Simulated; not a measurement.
# CoB, a composed functional: a self-consistent calculation at fixed positions

Program: an electronic-structure code (development build), plane waves with its own PAW datasets. The cell is a known structure type with other elements put in, at an estimated volume. It was generated, and needn't be a real material.

## Input

Lengths are in Å, energies in eV and positions fractional. Keys for the starting density, mixing and convergence are left out.

```yaml
crystal:
  lattice:
    - [0.0, 2.019742, 2.019742]
    - [2.019742, 0.0, 2.019742]
    - [2.019742, 2.019742, 0.0]
  atoms:
    - { symbol: Co, position: [0.0, 0.0, 0.0] }
    - { symbol: B, position: [0.25, 0.25, 0.25] }
kpoints:
  mp_grid: { grid: [5, 5, 5], shift: [0, 0, 0] }
magnetization:
  spin_polarized: false
scf:
  occupations: { method: methfessel_paxton, width: 0.0543 }
hamiltonian:
  pseudopotentials: { kind: paw }
  xc:
    exchange: pbe
    correlation: pbe
    exx: { coeff: 0.33, omega: 0.239 }
basis:
  ecutwfc: 420
```

## Result

The hybrid ran on the mesh above. Its free energy and density were then corrected to a 8×8×8 mesh, by adding the change that a PBE run showed between the two meshes.

- Free energy: -5277.2456 eV per cell, -2638.6228 eV per atom (its zero depends on the PAW datasets)
- Valence electrons: 20
- k-points at the start of the run: 10
- Spin: not polarised

Electrons near each atom are the smooth valence density's integral over a sphere (radii in Å: Co 1.39, B 1.15). The spheres may overlap, only waves up to 11 Å⁻¹ are summed, and the values aren't ionic charges.

| Atom | Electrons |
|---|---|
| Co 1 | 18.09 |
| B 2 | 4.15 |

Long-wave Fourier components of the smooth valence density, as the integral over the cell of the density times exp(-iG·r), in electrons:

| h k l | d, Å | Re | Im |
|---|---|---|---|
| 0 0 1 | 2.332 | 10.9 | -0.88 |
| 0 1 0 | 2.332 | 10.9 | -0.88 |
| 1 0 0 | 2.332 | 10.9 | -0.88 |
| 1 1 1 | 2.332 | 10.9 | 0.88 |
| 0 1 1 | 2.020 | 9.16 | 0.00 |
| 1 0 1 | 2.020 | 9.16 | 0.00 |
| 1 1 0 | 2.020 | 9.16 | 0.00 |
| 0 1 -1 | 1.428 | 6.71 | 0.00 |
| 1 0 -1 | 1.428 | 6.71 | 0.00 |
| 1 1 2 | 1.428 | 6.71 | 0.00 |
| 1 2 1 | 1.428 | 6.71 | 0.00 |
| 1 -1 0 | 1.428 | 6.71 | 0.00 |
| 2 1 1 | 1.428 | 6.71 | 0.00 |
| 0 1 2 | 1.218 | 5.20 | -0.11 |

This state isn't known to be the ground state. Spin polarisation was switched off, and a magnetic state may lie much lower.
